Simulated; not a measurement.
# PdO2Zn2, HSE06: a self-consistent calculation at fixed positions

Program: an electronic-structure code (development build), plane waves with its own PAW datasets. The cell is a known structure type with other elements put in, at an estimated volume. It was generated, and needn't be a real material.

## Input

Lengths are in Å, energies in eV and positions fractional. Keys for the starting density, mixing and convergence are left out.

```yaml
crystal:
  lattice:
    - [0.0, 2.885213, 0.0]
    - [4.369236, 0.0, 0.0]
    - [2.184618, 1.442606, -4.746774]
  atoms:
    - { symbol: Pd, position: [0.0, 0.0, 0.0], spin: 1.0 }
    - { symbol: O, position: [0.3627, 0.8627, 0.2746] }
    - { symbol: O, position: [0.6373, 0.1373, 0.7254] }
    - { symbol: Zn, position: [0.35758, 0.35758, 0.28484] }
    - { symbol: Zn, position: [0.64242, 0.64242, 0.71516] }
kpoints:
  mp_grid: { grid: [4, 3, 2], shift: [0, 0, 0] }
magnetization:
  spin_polarized: true
scf:
  occupations: { method: cold, width: 0.025 }
hamiltonian:
  pseudopotentials: { kind: paw }
  xc: hse06
basis:
  ecutwfc: 420
```

## Result

The hybrid ran on the mesh above. Its free energy and density were then corrected to a 6×5×4 mesh, by adding the change that a PBE run showed between the two meshes.

- Free energy: -14743.6943 eV per cell, -2948.7389 eV per atom (its zero depends on the PAW datasets)
- Valence electrons: 54
- k-points at the start of the run: 14
- Spin: collinear
- Total spin moment of the cell: about 0.1 μB

Electrons near each atom are the smooth valence density's integral over a sphere (radii in Å: Pd 1.40, O 0.95, Zn 1.40). The spheres may overlap, only waves up to 11 Å⁻¹ are summed, and the values aren't ionic charges. The spin moments are the program's own, from other spheres that don't overlap.

| Atom | Electrons | Spin moment, μB |
|---|---|---|
| Pd 1 | 18.04 | 0.02 |
| O 2 | 5.76 | 0.00 |
| O 3 | 5.76 | 0.00 |
| Zn 4 | 11.07 | 0.01 |
| Zn 5 | 11.07 | 0.01 |

Long-wave Fourier components of the smooth valence density, as its integral over the cell times exp(-iG·r), in electrons:

| h k l | d, Å | Re | Im |
|---|---|---|---|
| 0 0 1 | 4.747 | 8.92 | 0.00 |
| 0 1 0 | 3.969 | 8.31 | 0.00 |
| 0 1 1 | 3.969 | 8.31 | 0.00 |
| 1 0 0 | 2.760 | -4.60 | 0.00 |
| 1 0 1 | 2.760 | -4.61 | 0.00 |
| 0 1 2 | 2.563 | 17.0 | 0.00 |
| 0 1 -1 | 2.563 | 17.0 | 0.00 |
| 1 1 1 | 2.408 | 16.7 | 0.00 |
| 1 -1 0 | 2.408 | 16.7 | 0.00 |
| 0 0 2 | 2.373 | -10.9 | 0.00 |
| 0 2 1 | 2.185 | 28.7 | 0.00 |
| 1 -1 1 | 2.147 | 6.37 | 0.00 |
| 1 1 0 | 2.147 | 6.36 | 0.00 |
| 1 1 2 | 2.147 | 6.38 | 0.00 |

This state isn't known to be the ground state.
